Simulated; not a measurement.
# La2Br6, PBE: a self-consistent calculation at fixed positions

Program: an electronic-structure code (development build), plane waves with its own PAW datasets. The cell is a known structure type with other elements put in, then strained and with its atoms displaced. It was generated, and needn't be a real material.

## Input

Lengths are in Å, energies in eV and positions fractional. Keys for the starting density, mixing and convergence are left out.

```yaml
crystal:
  lattice:
    - [7.620349, -0.056961, 0.341479]
    - [-3.859504, 6.969551, -0.008317]
    - [0.19038, 0.104562, 4.413944]
  atoms:
    - { symbol: La, position: [0.309142, 0.658216, 0.236825] }
    - { symbol: La, position: [0.667442, 0.313012, 0.732478] }
    - { symbol: Br, position: [0.405241, 0.311139, 0.25803] }
    - { symbol: Br, position: [0.068196, 0.390639, 0.730416] }
    - { symbol: Br, position: [0.719136, 0.1026, 0.216636] }
    - { symbol: Br, position: [0.604488, 0.70791, 0.743422] }
    - { symbol: Br, position: [0.940343, 0.624927, 0.220093] }
    - { symbol: Br, position: [0.318536, 0.922404, 0.738304] }
kpoints:
  mp_grid: { grid: [3, 3, 4], shift: [0.0, 0.0, 0.0] }
magnetization:
  spin_polarized: false
scf:
  occupations: { method: fermi_dirac }
  lower_state_search: "off"
hamiltonian:
  pseudopotentials: { kind: paw }
  xc: pbe
basis:
  ecutwfc: 420
```

## Result

- Free energy: -29214.0622 eV per cell, -3651.7578 eV per atom (its zero depends on the PAW datasets)
- Energy extrapolated to zero smearing: -29214.0622 eV per cell
- Valence electrons: 64
- k-points at the start of the run: 19
- Spin: not polarised

Electrons near each atom are the smooth valence density's integral over a sphere (radii in Å: La 1.40, Br 1.40). The spheres may overlap, only waves up to 11 Å⁻¹ are summed, and the values aren't ionic charges.

| Atom | Electrons |
|---|---|
| La 1 | 8.22 |
| La 2 | 8.20 |
| Br 3 | 6.16 |
| Br 4 | 6.23 |
| Br 5 | 6.18 |
| Br 6 | 6.14 |
| Br 7 | 6.20 |
| Br 8 | 6.18 |

Long-wave Fourier components of the smooth valence density, as its integral over the cell times exp(-iG·r), in electrons:

| h k l | d, Å | Re | Im |
|---|---|---|---|
| 0 1 0 | 6.934 | -10.6 | -0.83 |
| 1 -1 0 | 6.714 | -14.6 | 0.70 |
| 1 0 0 | 6.614 | -9.57 | -0.09 |
| 0 0 1 | 4.397 | 0.31 | 0.11 |
| 1 -2 0 | 3.981 | 3.11 | -1.57 |
| 1 1 0 | 3.919 | 3.10 | 2.30 |
| 1 0 1 | 3.843 | -3.37 | -0.94 |
| 2 -1 0 | 3.799 | -0.47 | 1.06 |
| 0 1 1 | 3.797 | 3.44 | 2.67 |
| 1 -1 1 | 3.774 | 1.22 | -0.23 |
| 0 1 -1 | 3.635 | -2.52 | -0.28 |
| 1 -1 -1 | 3.590 | -2.36 | 1.09 |
| 1 0 -1 | 3.504 | 4.08 | 2.03 |
| 0 2 0 | 3.467 | -7.41 | -0.94 |

This state isn't known to be the ground state.
